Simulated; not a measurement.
# Bi3O10V2Na, PBEsol: a self-consistent calculation at fixed positions

Program: an electronic-structure code (development build), plane waves with its own PAW datasets. The cell is disordered. It was generated, and needn't be a real material.

## Input

Lengths are in Å, energies in eV and positions fractional. Keys for the starting density, mixing and convergence are left out.

```yaml
crystal:
  lattice:
    - [6.553159, -0.264478, 0.7057]
    - [-1.297919, 6.12046, 0.255882]
    - [-0.483362, 0.111312, 6.403093]
  atoms:
    - { symbol: Bi, position: [0.764197, 0.033866, 0.047757] }
    - { symbol: O, position: [0.248928, 0.412003, 0.827043] }
    - { symbol: Bi, position: [0.169292, 0.09333, 0.297321] }
    - { symbol: O, position: [0.818018, 0.725815, 0.297465] }
    - { symbol: O, position: [0.375043, 0.684715, 0.957517] }
    - { symbol: V, position: [0.900332, 0.52782, 0.829074] }
    - { symbol: O, position: [0.412235, 0.197571, 0.972375] }
    - { symbol: O, position: [0.977377, 0.940681, 0.741246] }
    - { symbol: O, position: [0.992343, 0.379183, 0.17088] }
    - { symbol: Na, position: [0.608602, 0.931297, 0.588933] }
    - { symbol: O, position: [0.692481, 0.383729, 0.163769] }
    - { symbol: O, position: [0.417565, 0.446851, 0.151846] }
    - { symbol: V, position: [0.186446, 0.619208, 0.426386] }
    - { symbol: Bi, position: [0.558021, 0.422179, 0.516032] }
    - { symbol: O, position: [0.984718, 0.231683, 0.596225] }
    - { symbol: O, position: [0.242249, 0.148607, 0.677405] }
kpoints:
  mp_grid: { grid: [3, 3, 3], shift: [0.0, 0.0, 0.0] }
magnetization:
  spin_polarized: false
scf:
  occupations: { method: fermi_dirac }
  lower_state_search: "off"
hamiltonian:
  pseudopotentials: { kind: paw }
  xc: pbesol
basis:
  ecutwfc: 420
```

## Result

- Free energy: -49546.0559 eV per cell, -3096.6285 eV per atom (its zero depends on the PAW datasets)
- Energy extrapolated to zero smearing: -49545.7636 eV per cell
- Valence electrons: 140
- k-points at the start of the run: 14
- Spin: not polarised

Electrons near each atom are the smooth valence density's integral over a sphere (radii in Å: Bi 1.40, O 0.95, V 1.40, Na 1.40). The spheres may overlap, only waves up to 11 Å⁻¹ are summed, and the values aren't ionic charges.

| Atom | Electrons |
|---|---|
| Bi 1 | 12.54 |
| O 2 | 5.22 |
| Bi 3 | 12.61 |
| O 4 | 5.38 |
| O 5 | 5.23 |
| V 6 | 11.43 |
| O 7 | 5.28 |
| O 8 | 5.33 |
| O 9 | 5.39 |
| Na 10 | 8.24 |
| O 11 | 5.34 |
| O 12 | 5.29 |
| V 13 | 11.48 |
| Bi 14 | 12.68 |
| O 15 | 5.33 |
| O 16 | 5.30 |

Long-wave Fourier components of the smooth valence density, as the integral over the cell of the density times exp(-iG·r), in electrons:

| h k l | d, Å | Re | Im |
|---|---|---|---|
| 0 0 1 | 6.397 | -2.59 | -3.65 |
| 1 0 0 | 6.394 | 6.71 | -1.57 |
| 0 1 0 | 6.056 | -10.9 | -17.1 |
| 1 -1 0 | 5.055 | 11.3 | 3.16 |
| 1 0 1 | 4.641 | -1.23 | 10.6 |
| 0 1 1 | 4.593 | 0.52 | -4.31 |
| 1 0 -1 | 4.412 | 1.83 | 7.74 |
| 0 1 -1 | 4.226 | 3.41 | -6.02 |
| 1 -1 -1 | 4.025 | -3.19 | 8.96 |
| 1 1 0 | 3.943 | -1.34 | 6.60 |
| 1 -1 1 | 3.910 | -8.38 | 1.37 |
| 1 1 1 | 3.493 | -4.52 | -4.58 |
| 1 1 -1 | 3.236 | -1.73 | 15.2 |
| 0 0 2 | 3.198 | 1.75 | -3.98 |

This state isn't known to be the ground state.
